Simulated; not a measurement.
# Y2O4Cu2, PBE with spin-orbit coupling: a self-consistent calculation at fixed positions

Program: an electronic-structure code (development build), plane waves with its own PAW datasets. The cell is strained, with displaced atoms. It was generated, and needn't be a real material.

## Input

Lengths are in Å, energies in eV and positions fractional. Keys for the starting density, mixing and convergence are left out.

```yaml
crystal:
  lattice:
    - [1.713275, 3.108848, -0.048731]
    - [-1.768855, 3.140938, -0.007324]
    - [-0.13343, -0.104288, 11.909491]
  atoms:
    - { symbol: "Y", position: [0.016128, 0.977176, 0.003569] }
    - { symbol: "Y", position: [0.016272, 0.986237, 0.498547] }
    - { symbol: O, position: [0.323526, 0.319825, 0.092571] }
    - { symbol: O, position: [0.694474, 0.646649, 0.593741] }
    - { symbol: O, position: [0.338083, 0.346543, 0.408805] }
    - { symbol: O, position: [0.65326, 0.682066, 0.905242] }
    - { symbol: Cu, position: [0.327843, 0.329573, 0.253634], spin: 1, spin_axis: [-0.0112, -0.00876, 0.9999] }
    - { symbol: Cu, position: [0.694639, 0.627783, 0.750387], spin: 1, spin_axis: [-0.0112, -0.00876, 0.9999] }
kpoints:
  mp_grid: { grid: [6, 6, 2], shift: [0.0, 0.0, 0.5] }
magnetization:
  noncollinear: true
  spin_orbit: true
scf:
  occupations: { method: fermi_dirac }
hamiltonian:
  pseudopotentials: { kind: paw_fr }
  xc: pbe
basis:
  ecutwfc: 420
```

## Result

- Free energy: -23228.4990 eV per cell, -2903.5624 eV per atom (its zero depends on the PAW datasets)
- Energy extrapolated to zero smearing: -23228.4990 eV per cell
- Valence electrons: 84
- k-points at the start of the run: 72
- Spin: spinor wavefunctions, with every site's spin moment under 0.01 μB

Electrons near each atom are the smooth valence density's integral over a sphere (radii in Å: Y 1.40, O 0.95, Cu 1.40). The spheres may overlap, only waves up to 11 Å⁻¹ are summed, and the values aren't ionic charges.

| Atom | Electrons |
|---|---|
| Y 1 | 8.95 |
| Y 2 | 8.94 |
| O 3 | 5.69 |
| O 4 | 5.69 |
| O 5 | 5.72 |
| O 6 | 5.69 |
| Cu 7 | 18.73 |
| Cu 8 | 18.80 |

Long-wave Fourier components of the smooth valence density, as the integral over the cell of the density times exp(-iG·r), in electrons:

| h k l | d, Å | Re | Im |
|---|---|---|---|
| 0 0 1 | 11.906 | -0.43 | -0.14 |
| 0 0 2 | 5.953 | -8.92 | 0.65 |
| 0 0 3 | 3.969 | 0.74 | -0.76 |
| 1 1 0 | 3.124 | -13.3 | -0.78 |
| 0 1 0 | 3.065 | -15.8 | -1.18 |
| 1 1 -1 | 3.035 | -34.4 | -1.89 |
| 1 0 0 | 3.017 | -9.88 | -0.18 |
| 1 1 1 | 3.009 | 33.1 | 0.70 |
| 0 1 1 | 2.977 | -30.2 | -2.66 |
| 0 0 4 | 2.976 | 27.0 | -1.73 |
| 0 1 -1 | 2.960 | 32.9 | 4.09 |
| 1 0 -1 | 2.945 | 34.5 | -2.06 |
| 1 0 1 | 2.905 | -35.0 | 1.49 |
| 1 1 -2 | 2.787 | 20.9 | 0.71 |

This state isn't known to be the ground state.
